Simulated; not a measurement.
# Os2Y2Zn2Te6, a composed functional: a self-consistent calculation at fixed positions

Program: an electronic-structure code (development build), plane waves with its own PAW datasets. The cell is a known structure type with other elements put in, then strained and with its atoms displaced. It was generated, and needn't be a real material.

## Input

Lengths are in Å, energies in eV and positions fractional. Keys for the starting density, mixing and convergence are left out.

```yaml
crystal:
  lattice:
    - [4.121405, -0.054677, -0.009228]
    - [2.164858, -7.911232, -0.124076]
    - [0.024425, -0.16599, -10.354991]
  atoms:
    - { symbol: Os, position: [0.715711, 0.514147, 0.726024] }
    - { symbol: Os, position: [0.251397, 0.499798, 0.245669] }
    - { symbol: "Y", position: [0.020979, 0.000565, 0.007515] }
    - { symbol: "Y", position: [0.992094, 0.003559, 0.514173] }
    - { symbol: Zn, position: [0.454397, 0.084462, 0.754843] }
    - { symbol: Zn, position: [0.501667, 0.924008, 0.264194] }
    - { symbol: Te, position: [0.36318, 0.253196, 0.95103] }
    - { symbol: Te, position: [0.656382, 0.75187, 0.443482] }
    - { symbol: Te, position: [0.617683, 0.759693, 0.060808] }
    - { symbol: Te, position: [0.334797, 0.25786, 0.539825] }
    - { symbol: Te, position: [0.042613, 0.878607, 0.75124] }
    - { symbol: Te, position: [0.959708, 0.102596, 0.255997] }
kpoints:
  mp_grid: { grid: [5, 3, 2], shift: [0.0, 0.5, 0.5] }
magnetization:
  spin_polarized: false
scf:
  occupations: { method: fermi_dirac }
  lower_state_search: "off"
hamiltonian:
  pseudopotentials: { kind: paw }
  xc: { exchange: rpbe, correlation: lyp }
basis:
  ecutwfc: 420
```

## Result

- Free energy: -79024.8378 eV per cell, -6585.4032 eV per atom (its zero depends on the PAW datasets)
- Energy extrapolated to zero smearing: -79024.4324 eV per cell
- Valence electrons: 174
- k-points at the start of the run: 15
- Spin: not polarised

Electrons near each atom are the smooth valence density's integral over a sphere (radii in Å: Os 1.40, Y 1.40, Zn 1.40, Te 1.40). The spheres may overlap, only waves up to 11 Å⁻¹ are summed, and the values aren't ionic charges.

| Atom | Electrons |
|---|---|
| Os 1 | 14.17 |
| Os 2 | 14.16 |
| Y 3 | 9.17 |
| Y 4 | 9.21 |
| Zn 5 | 11.54 |
| Zn 6 | 11.94 |
| Te 7 | 14.26 |
| Te 8 | 14.31 |
| Te 9 | 14.28 |
| Te 10 | 14.21 |
| Te 11 | 14.40 |
| Te 12 | 14.48 |

Long-wave Fourier components of the smooth valence density, as its integral over the cell times exp(-iG·r), in electrons:

| h k l | d, Å | Re | Im |
|---|---|---|---|
| 0 0 1 | 10.351 | -3.34 | -2.28 |
| 0 1 0 | 7.879 | 31.9 | 1.81 |
| 0 1 1 | 6.365 | 10.8 | -1.57 |
| 0 1 -1 | 6.178 | -7.08 | 1.14 |
| 0 0 2 | 5.176 | -14.3 | -2.38 |
| 0 1 2 | 4.389 | 4.24 | 0.47 |
| 0 1 -2 | 4.265 | 0.30 | -9.13 |
| 1 1 0 | 4.012 | -17.9 | -1.89 |
| 1 0 0 | 3.961 | -13.5 | -4.90 |
| 0 2 0 | 3.939 | 4.29 | 0.81 |
| 1 1 1 | 3.756 | -0.89 | 2.86 |
| 1 1 -1 | 3.726 | 5.53 | -0.56 |
| 0 2 1 | 3.720 | -5.32 | -1.07 |
| 1 0 -1 | 3.704 | -0.63 | -3.73 |

This state isn't known to be the ground state.
